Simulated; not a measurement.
# C2BH7, a composed functional: a self-consistent calculation at fixed positions

Program: an electronic-structure code (development build), plane waves with its own PAW datasets. The system is an isolated atom, molecule or cluster in a periodic box.

## Input

Lengths are in Å, energies in eV and positions fractional. Keys for the starting density, mixing and convergence are left out.

```yaml
crystal:
  lattice:
    - [11.027043, 0.0, 0.0]
    - [0.0, 10.194212, 0.0]
    - [0.0, 0.0, 9.262569]
  atoms:
    - { symbol: C, position: [0.509059336, 0.4269681, 0.499433269] }
    - { symbol: C, position: [0.378435215, 0.452418303, 0.456825412] }
    - { symbol: B, position: [0.566463698, 0.565848813, 0.56021942] }
    - { symbol: H, position: [0.509169168, 0.348888759, 0.587884908] }
    - { symbol: H, position: [0.552846675, 0.391255392, 0.401297433] }
    - { symbol: H, position: [0.322538499, 0.47686548, 0.549989046] }
    - { symbol: H, position: [0.372954812, 0.536158035, 0.383980503] }
    - { symbol: H, position: [0.344144359, 0.35905221, 0.413827965] }
    - { symbol: H, position: [0.677461501, 0.573558173, 0.536177458] }
    - { symbol: H, position: [0.513670784, 0.651111241, 0.616019497] }
kpoints:
  mp_grid: { grid: [1, 1, 1], shift: [0, 0, 0] }
magnetization:
  spin_polarized: false
scf:
  occupations: { method: fermi_dirac }
hamiltonian:
  pseudopotentials: { kind: paw }
  xc:
    exchange: pbe
    correlation: pbe
    exx: { coeff: 0.132, omega: 0.239 }
basis:
  ecutwfc: 420
```

## Result

- Free energy: -769.3565 eV per cell, -76.9356 eV per atom (its zero depends on the PAW datasets)
- Valence electrons: 18
- k-points at the start of the run: 1
- Spin: not polarised

Electrons near each atom are the smooth valence density's integral over a sphere (radii in Å: C 1.06, B 1.15, H 0.66). The spheres may overlap, only waves up to 11 Å⁻¹ are summed, and the values aren't ionic charges.

| Atom | Electrons |
|---|---|
| C 1 | 4.52 |
| C 2 | 4.65 |
| B 3 | 3.14 |
| H 4 | 0.81 |
| H 5 | 0.88 |
| H 6 | 0.89 |
| H 7 | 0.88 |
| H 8 | 0.87 |
| H 9 | 0.76 |
| H 10 | 0.82 |

Long-wave Fourier components of the smooth valence density, as its integral over the cell times exp(-iG·r), in electrons:

| h k l | d, Å | Re | Im |
|---|---|---|---|
| 1 0 0 | 11.027 | -14.0 | -2.31 |
| 0 1 0 | 10.194 | -14.9 | -2.51 |
| 0 0 1 | 9.263 | -15.7 | -0.03 |
| 1 1 0 | 7.486 | 9.60 | 4.29 |
| 1 -1 0 | 7.486 | 13.4 | 0.05 |
| 1 0 1 | 7.092 | 10.5 | 1.69 |
| 1 0 -1 | 7.092 | 14.0 | 2.26 |
| 0 1 1 | 6.855 | 11.6 | 2.68 |
| 0 1 -1 | 6.855 | 14.5 | 2.10 |
| 1 1 1 | 5.822 | -5.84 | -3.94 |
| 1 1 -1 | 5.822 | -11.0 | -3.87 |
| 1 -1 1 | 5.822 | -11.4 | 0.15 |
| 1 -1 -1 | 5.822 | -12.1 | 0.22 |
| 2 0 0 | 5.513 | 5.99 | 2.19 |

This state isn't known to be the ground state.
